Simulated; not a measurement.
# Pd2Au2Se10Sr2F8Ir2K4, r2SCAN: a self-consistent calculation at fixed positions

Program: an electronic-structure code (development build), plane waves with its own PAW datasets. The cell is a stack of two films. It was generated, and needn't be a real material.

## Input

Lengths are in Å, energies in eV and positions fractional. Keys for the starting density, mixing and convergence are left out.

```yaml
crystal:
  lattice:
    - [7.103512, -0.011194, -0.122479]
    - [0.009441, -6.382944, 0.024854]
    - [-0.249062, -0.059922, 14.60829]
  atoms:
    - { symbol: Pd, position: [0.049937, 0.389645, 0.423941] }
    - { symbol: Pd, position: [0.566093, 0.38742, 0.427863] }
    - { symbol: Au, position: [0.320331, 0.970279, 0.496857] }
    - { symbol: Au, position: [0.807468, 0.801446, 0.365695] }
    - { symbol: Se, position: [0.30001, 0.566833, 0.510462] }
    - { symbol: Se, position: [0.817636, 0.202894, 0.342913] }
    - { symbol: Se, position: [0.292544, 0.798123, 0.060003] }
    - { symbol: Se, position: [0.800257, 0.30533, 0.171522] }
    - { symbol: Se, position: [0.823505, 0.864703, 0.514463] }
    - { symbol: Se, position: [0.314228, 0.901625, 0.328295] }
    - { symbol: Se, position: [0.041861, 0.144328, 0.564596] }
    - { symbol: Se, position: [0.536065, 0.659896, 0.283431] }
    - { symbol: Se, position: [0.082531, 0.657123, 0.286956] }
    - { symbol: Se, position: [0.600229, 0.146566, 0.560956] }
    - { symbol: Sr, position: [0.311981, 0.296056, 0.150744] }
    - { symbol: Sr, position: [0.810335, 0.800836, 0.093261] }
    - { symbol: F, position: [0.128406, 0.098109, 0.745411] }
    - { symbol: F, position: [0.967051, 0.556538, 0.901252] }
    - { symbol: F, position: [0.951528, 0.048957, 0.92356] }
    - { symbol: F, position: [0.14016, 0.585406, 0.727563] }
    - { symbol: Ir, position: [0.035711, 0.331614, 0.817838] }
    - { symbol: Ir, position: [0.2272, 0.833563, 0.644691] }
    - { symbol: F, position: [0.298604, 0.331333, 0.875426] }
    - { symbol: F, position: [0.624779, 0.830037, 0.950645] }
    - { symbol: F, position: [0.798012, 0.337835, 0.775404] }
    - { symbol: F, position: [0.474329, 0.835285, 0.700371] }
    - { symbol: K, position: [0.644771, 0.302414, 0.947793] }
    - { symbol: K, position: [0.291591, 0.845494, 0.881525] }
    - { symbol: K, position: [0.464046, 0.324556, 0.700653] }
    - { symbol: K, position: [0.801348, 0.83225, 0.777489] }
kpoints:
  mp_grid: { grid: [3, 3, 2], shift: [0.5, 0.5, 0.5] }
magnetization:
  spin_polarized: false
scf:
  occupations: { method: fermi_dirac }
  lower_state_search: "off"
hamiltonian:
  pseudopotentials: { kind: paw }
  xc: r2scan
basis:
  ecutwfc: 500
```

## Result

- Free energy: -138743.7262 eV per cell, -4624.7909 eV per atom (its zero depends on the PAW datasets)
- Energy extrapolated to zero smearing: -138743.5547 eV per cell
- Valence electrons: 380
- k-points at the start of the run: 9
- Spin: not polarised

Electrons near each atom are the smooth valence density's integral over a sphere (radii in Å: Pd 1.40, Au 1.40, Se 1.40, Sr 1.40, F 0.96, Ir 1.40, K 1.40). The spheres may overlap, only waves up to 11 Å⁻¹ are summed, and the values aren't ionic charges.

| Atom | Electrons |
|---|---|
| Pd 1 | 17.39 |
| Pd 2 | 17.27 |
| Au 3 | 18.19 |
| Au 4 | 18.24 |
| Se 5 | 15.14 |
| Se 6 | 15.14 |
| Se 7 | 14.98 |
| Se 8 | 14.95 |
| Se 9 | 15.24 |
| Se 10 | 15.15 |
| Se 11 | 15.08 |
| Se 12 | 15.16 |
| Se 13 | 15.12 |
| Se 14 | 15.19 |
| Sr 15 | 7.86 |
| Sr 16 | 7.90 |
| F 17 | 6.78 |
| F 18 | 6.74 |
| F 19 | 6.64 |
| F 20 | 6.71 |
| Ir 21 | 16.42 |
| Ir 22 | 16.08 |
| F 23 | 6.74 |
| F 24 | 6.71 |
| F 25 | 6.88 |
| F 26 | 6.77 |
| K 27 | 7.82 |
| K 28 | 7.92 |
| K 29 | 7.93 |
| K 30 | 7.83 |

Long-wave Fourier components of the smooth valence density, as its integral over the cell times exp(-iG·r), in electrons:

| h k l | d, Å | Re | Im |
|---|---|---|---|
| 0 0 1 | 14.601 | -78.7 | -10.5 |
| 0 0 2 | 7.301 | 13.8 | 45.3 |
| 1 0 0 | 7.100 | 18.6 | -15.6 |
| 1 0 -1 | 6.473 | -23.0 | -2.36 |
| 0 1 0 | 6.383 | 13.2 | 10.3 |
| 1 0 1 | 6.301 | 34.7 | 21.8 |
| 0 1 1 | 5.866 | 5.89 | 20.0 |
| 0 1 -1 | 5.831 | -39.2 | -14.5 |
| 1 0 -2 | 5.180 | 5.40 | -27.2 |
| 1 0 2 | 5.005 | -41.7 | 15.5 |
| 0 0 3 | 4.867 | -11.9 | -4.43 |
| 0 1 2 | 4.825 | 29.5 | -30.4 |
| 0 1 -2 | 4.786 | 24.6 | 23.6 |
| 1 1 0 | 4.755 | 27.8 | -17.3 |

This state isn't known to be the ground state.
